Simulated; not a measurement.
# N4Th4, a composed functional: a self-consistent calculation at fixed positions

Program: an electronic-structure code (development build), plane waves with its own PAW datasets. The cell is strained, with displaced atoms. It was generated, and needn't be a real material.

## Input

Lengths are in Å, energies in eV and positions fractional. Keys for the starting density, mixing and convergence are left out.

```yaml
crystal:
  lattice:
    - [-2.399141, 2.68705, 5.209769]
    - [2.518175, -2.568407, 5.209964]
    - [2.569392, 2.738463, 0.059419]
  atoms:
    - { symbol: "N", position: [0.029542, 0.987147, 0.968541] }
    - { symbol: "N", position: [0.979724, 0.511348, 0.506006] }
    - { symbol: "N", position: [0.490643, 0.950489, 0.5444] }
    - { symbol: "N", position: [0.540381, 0.515876, 0.948841] }
    - { symbol: Th, position: [0.288748, 0.260102, 0.02171] }
    - { symbol: Th, position: [0.24636, 0.796665, 0.422189] }
    - { symbol: Th, position: [0.754692, 0.236106, 0.399609] }
    - { symbol: Th, position: [0.753439, 0.752222, 0.004075] }
kpoints:
  mp_grid: { grid: [3, 3, 5], shift: [0.5, 0.5, 0.0] }
magnetization:
  spin_polarized: false
scf:
  occupations: { method: fermi_dirac, width: 0.0497 }
  lower_state_search: "off"
hamiltonian:
  pseudopotentials: { kind: paw }
  xc:
    exchange: { pbe: { weight: 1.0, kappa: 0.857, mu: 0.151 } }
    correlation: lyp
basis:
  ecutwfc: 420
```

## Result

- Free energy: -53840.5868 eV per cell, -6730.0734 eV per atom (its zero depends on the PAW datasets)
- Energy extrapolated to zero smearing: -53840.5675 eV per cell
- Valence electrons: 68
- k-points at the start of the run: 23
- Spin: not polarised

Electrons near each atom are the smooth valence density's integral over a sphere (radii in Å: N 1.02, Th 1.40). The spheres may overlap, only waves up to 11 Å⁻¹ are summed, and the values aren't ionic charges.

| Atom | Electrons |
|---|---|
| N 1 | 4.92 |
| N 2 | 4.76 |
| N 3 | 4.96 |
| N 4 | 4.83 |
| Th 5 | 8.64 |
| Th 6 | 8.87 |
| Th 7 | 8.69 |
| Th 8 | 8.76 |

Long-wave Fourier components of the smooth valence density, as its integral over the cell times exp(-iG·r), in electrons:

| h k l | d, Å | Re | Im |
|---|---|---|---|
| 0 1 0 | 5.917 | 2.67 | 2.29 |
| 1 0 0 | 5.908 | -1.44 | 0.90 |
| 1 1 0 | 5.208 | 0.07 | -2.88 |
| 0 0 1 | 3.746 | 1.53 | -3.57 |
| 1 -1 0 | 3.591 | 0.21 | -3.51 |
| 1 0 1 | 3.271 | -1.29 | -0.68 |
| 0 1 -1 | 3.217 | 0.38 | -0.41 |
| 1 2 0 | 3.128 | 5.44 | -1.73 |
| 2 1 0 | 3.124 | 0.97 | 1.24 |
| 0 1 1 | 3.115 | -2.62 | -1.19 |
| 1 1 1 | 3.088 | -0.63 | -0.86 |
| 1 0 -1 | 3.066 | -0.95 | 1.81 |
| 1 1 -1 | 2.996 | -1.39 | 4.73 |
| 0 2 0 | 2.958 | -1.29 | 3.40 |

This state isn't known to be the ground state.
